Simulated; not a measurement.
# Co8BCe2, r2SCAN +U: a self-consistent calculation at fixed positions

Program: an electronic-structure code (development build), plane waves with its own PAW datasets. The cell is a crystal's, with a point defect. It was generated, and needn't be a real material.

## Input

Lengths are in Å, energies in eV and positions fractional. Keys for the starting density, mixing and convergence are left out.

```yaml
crystal:
  lattice:
    - [4.977901, -0.000567, -0.0005]
    - [-2.489442, 4.310111, -0.000263]
    - [-0.000693, -0.000821, 6.894737]
  atoms:
    - { symbol: Co, position: [0.363802, 0.637784, 0.983917] }
    - { symbol: Co, position: [0.642728, 0.318879, 0.984544] }
    - { symbol: B, position: [0.704098, 0.353106, 0.485334] }
    - { symbol: Co, position: [0.525174, 0.047819, 0.276718] }
    - { symbol: Co, position: [0.505469, 0.496007, 0.274616] }
    - { symbol: Co, position: [0.030523, 0.498963, 0.292428] }
    - { symbol: Co, position: [0.979268, 0.503497, 0.712211] }
    - { symbol: Co, position: [0.555086, 0.510767, 0.723917] }
    - { symbol: Co, position: [0.500709, 0.064338, 0.721623] }
    - { symbol: Ce, position: [0.010309, 0.019996, 0.511149] }
    - { symbol: Ce, position: [0.994269, 0.962062, 0.975003] }
kpoints:
  mp_grid: { grid: [4, 4, 3], shift: [0.0, 0.0, 0.5] }
magnetization:
  spin_polarized: false
scf:
  occupations: { method: fermi_dirac }
hamiltonian:
  pseudopotentials: { kind: paw }
  xc: r2scan
  hubbard:
    projectors: all-electron-ortho-atomic
    sites:
      - { species: Ce, l: f, u_eff: 4.91 }
      - { species: Co, l: d, u_eff: 3.94 }
basis:
  ecutwfc: 500
```

## Result

- Free energy: -54356.4786 eV per cell, -4941.4981 eV per atom (its zero depends on the PAW datasets)
- Energy extrapolated to zero smearing: -54356.2936 eV per cell
- Valence electrons: 163
- k-points at the start of the run: 26
- Spin: not polarised

Electrons near each atom are the smooth valence density's integral over a sphere (radii in Å: Co 1.39, B 1.15, Ce 1.40). The spheres may overlap, only waves up to 11 Å⁻¹ are summed, and the values aren't ionic charges.

| Atom | Electrons |
|---|---|
| Co 1 | 16.97 |
| Co 2 | 17.36 |
| B 3 | 3.32 |
| Co 4 | 17.09 |
| Co 5 | 17.08 |
| Co 6 | 17.02 |
| Co 7 | 17.34 |
| Co 8 | 17.62 |
| Co 9 | 17.48 |
| Ce 10 | 9.33 |
| Ce 11 | 9.33 |

Eigenvalues of the Hubbard occupation matrices (for one spin):

- Co 1 3d: 0.58 0.70 0.88 0.90 0.91
- Co 2 3d: 0.67 0.69 0.85 0.89 0.90
- Co 4 3d: 0.63 0.70 0.86 0.89 0.91
- Co 5 3d: 0.62 0.70 0.86 0.88 0.92
- Co 6 3d: 0.64 0.69 0.86 0.88 0.91
- Co 7 3d: 0.64 0.69 0.85 0.89 0.91
- Co 8 3d: 0.67 0.68 0.83 0.89 0.92
- Co 9 3d: 0.67 0.71 0.84 0.88 0.89
- Ce 10 4f: 0.03 0.04 0.04 0.04 0.05 0.07 0.08
- Ce 11 4f: 0.02 0.03 0.03 0.04 0.04 0.05 0.14

Long-wave Fourier components of the smooth valence density, as its integral over the cell times exp(-iG·r), in electrons:

| h k l | d, Å | Re | Im |
|---|---|---|---|
| 0 0 1 | 6.895 | 10.6 | 5.20 |
| 1 -1 0 | 4.311 | -23.9 | -13.3 |
| 1 0 0 | 4.310 | -33.5 | 9.11 |
| 0 1 0 | 4.310 | -33.8 | -12.2 |
| 1 -1 -1 | 3.655 | -11.1 | 2.09 |
| 1 0 -1 | 3.655 | -8.81 | -2.22 |
| 1 -1 1 | 3.655 | 10.6 | 3.83 |
| 0 1 -1 | 3.655 | -6.46 | 3.63 |
| 1 0 1 | 3.654 | -21.2 | -1.11 |
| 0 1 1 | 3.654 | -7.49 | 2.47 |
| 0 0 2 | 3.447 | -35.8 | 6.84 |
| 1 0 -2 | 2.693 | 13.1 | -2.56 |
| 1 -1 -2 | 2.692 | 22.8 | 10.8 |
| 0 1 -2 | 2.692 | 15.9 | 7.48 |

This state isn't known to be the ground state.
